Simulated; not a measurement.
# Ni4Lu2, PBE: a self-consistent calculation at fixed positions

Program: an electronic-structure code (development build), plane waves with its own PAW datasets. The cell is a slab in vacuum. It was generated, and needn't be a real material.

## Input

Lengths are in Å, energies in eV and positions fractional. Keys for the starting density, mixing and convergence are left out.

```yaml
crystal:
  lattice:
    - [5.032994, 0.0, 0.0]
    - [-2.495498, -4.33077, 0.0]
    - [0.0, 0.0, 11.394315]
  atoms:
    - { symbol: Ni, position: [0.806501, 0.691615, 0.075787] }
    - { symbol: Ni, position: [0.302974, 0.193378, 0.070895] }
    - { symbol: Ni, position: [0.169273, 0.888598, 0.252534] }
    - { symbol: Ni, position: [0.329262, 0.663869, 0.052207] }
    - { symbol: Lu, position: [0.827122, 0.212691, 0.209397] }
    - { symbol: Lu, position: [0.503215, 0.582942, 0.291174] }
kpoints:
  mp_grid: { grid: [4, 4, 1], shift: [0.5, 0.5, 0.0] }
magnetization:
  spin_polarized: false
scf:
  occupations: { method: fermi_dirac }
  lower_state_search: "off"
hamiltonian:
  pseudopotentials: { kind: paw }
  xc: pbe
basis:
  ecutwfc: 420
```

## Result

- Free energy: -52820.9331 eV per cell, -8803.4889 eV per atom (its zero depends on the PAW datasets)
- Energy extrapolated to zero smearing: -52820.8261 eV per cell
- Valence electrons: 122
- k-points at the start of the run: 8
- Spin: not polarised

Electrons near each atom are the smooth valence density's integral over a sphere (radii in Å: Ni 1.38, Lu 1.40). The spheres may overlap, only waves up to 11 Å⁻¹ are summed, and the values aren't ionic charges.

| Atom | Electrons |
|---|---|
| Ni 1 | 17.56 |
| Ni 2 | 17.54 |
| Ni 3 | 17.53 |
| Ni 4 | 17.43 |
| Lu 5 | 22.92 |
| Lu 6 | 22.91 |

Long-wave Fourier components of the smooth valence density, as its integral over the cell times exp(-iG·r), in electrons:

| h k l | d, Å | Re | Im |
|---|---|---|---|
| 0 0 1 | 11.394 | 47.9 | -85.7 |
| 0 0 2 | 5.697 | -22.0 | -35.9 |
| 1 0 0 | 4.361 | -10.3 | -9.09 |
| 1 -1 0 | 4.343 | 15.3 | 0.95 |
| 0 1 0 | 4.331 | -9.01 | 13.7 |
| 1 0 1 | 4.073 | 0.36 | -3.52 |
| 1 0 -1 | 4.073 | 0.53 | -13.2 |
| 1 -1 1 | 4.058 | 7.67 | -11.3 |
| 1 -1 -1 | 4.058 | 3.31 | 3.27 |
| 0 1 1 | 4.048 | 3.09 | 7.74 |
| 0 1 -1 | 4.048 | -7.72 | 1.40 |
| 0 0 3 | 3.798 | 14.5 | 0.88 |
| 1 0 2 | 3.463 | -3.00 | -21.9 |
| 1 0 -2 | 3.463 | -4.80 | -3.53 |

This state isn't known to be the ground state.
